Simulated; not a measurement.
# Bi4O4Cl4, r2SCAN: a self-consistent calculation at fixed positions

Program: an electronic-structure code (development build), plane waves with its own PAW datasets. The cell is a slab in vacuum. It was generated, and needn't be a real material.

## Input

Lengths are in Å, energies in eV and positions fractional. Keys for the starting density, mixing and convergence are left out.

```yaml
crystal:
  lattice:
    - [3.925888, 0.0, 0.0]
    - [-0.170499, 8.004526, 0.0]
    - [0.0, 0.0, 21.55375988]
  atoms:
    - { symbol: Bi, position: [0.50531, 0.179457, 0.36076848] }
    - { symbol: Bi, position: [0.473938, 0.174991, 0.54035453] }
    - { symbol: Bi, position: [0.959544, 0.848694, 0.46302473] }
    - { symbol: Bi, position: [0.020065, 0.833444, 0.63923152] }
    - { symbol: O, position: [0.967648, 0.993118, 0.37150751] }
    - { symbol: O, position: [0.92876, 0.014426, 0.54910186] }
    - { symbol: O, position: [0.500039, 0.995203, 0.46887093] }
    - { symbol: O, position: [0.422458, 0.010206, 0.62998158] }
    - { symbol: Cl, position: [0.469004, 0.654601, 0.36962527] }
    - { symbol: Cl, position: [0.528106, 0.667257, 0.55012147] }
    - { symbol: Cl, position: [0.015865, 0.365395, 0.47007919] }
    - { symbol: Cl, position: [0.9731, 0.356238, 0.63583282] }
kpoints:
  mp_grid: { grid: [5, 3, 1], shift: [0.0, 0.5, 0.0] }
magnetization:
  spin_polarized: false
scf:
  occupations: { method: fermi_dirac }
hamiltonian:
  pseudopotentials: { kind: paw }
  xc: r2scan
basis:
  ecutwfc: 500
efield:
  axis: 3
  dipole_correction: true
```

## Result

- Free energy: -56252.1312 eV per cell, -4687.6776 eV per atom (its zero depends on the PAW datasets)
- Energy extrapolated to zero smearing: -56252.0871 eV per cell
- Valence electrons: 112
- k-points at the start of the run: 8
- Spin: not polarised

Electrons near each atom are the smooth valence density's integral over a sphere (radii in Å: Bi 1.40, O 0.95, Cl 1.28). The spheres may overlap, only waves up to 11 Å⁻¹ are summed, and the values aren't ionic charges.

| Atom | Electrons |
|---|---|
| Bi 1 | 12.38 |
| Bi 2 | 12.66 |
| Bi 3 | 12.61 |
| Bi 4 | 12.52 |
| O 5 | 5.49 |
| O 6 | 5.66 |
| O 7 | 5.71 |
| O 8 | 5.58 |
| Cl 9 | 6.13 |
| Cl 10 | 6.18 |
| Cl 11 | 6.15 |
| Cl 12 | 6.13 |

Long-wave Fourier components of the smooth valence density, as the integral over the cell of the density times exp(-iG·r), in electrons:

| h k l | d, Å | Re | Im |
|---|---|---|---|
| 0 0 1 | 21.554 | -90.0 | 2.03 |
| 0 0 2 | 10.777 | 39.7 | -3.16 |
| 0 1 0 | 8.005 | 34.1 | -0.94 |
| 0 1 1 | 7.504 | -33.9 | 1.36 |
| 0 1 -1 | 7.504 | -21.7 | 0.17 |
| 0 0 3 | 7.185 | 5.04 | 3.13 |
| 0 1 2 | 6.426 | 18.7 | -1.41 |
| 0 1 -2 | 6.426 | 7.96 | 0.43 |
| 0 0 4 | 5.388 | -19.6 | -2.43 |
| 0 1 3 | 5.347 | 3.10 | 1.43 |
| 0 1 -3 | 5.347 | -2.81 | -0.23 |
| 0 1 4 | 4.470 | -18.5 | -1.56 |
| 0 1 -4 | 4.470 | 7.92 | -0.85 |
| 0 0 5 | 4.311 | 5.22 | 1.63 |

This state isn't known to be the ground state.
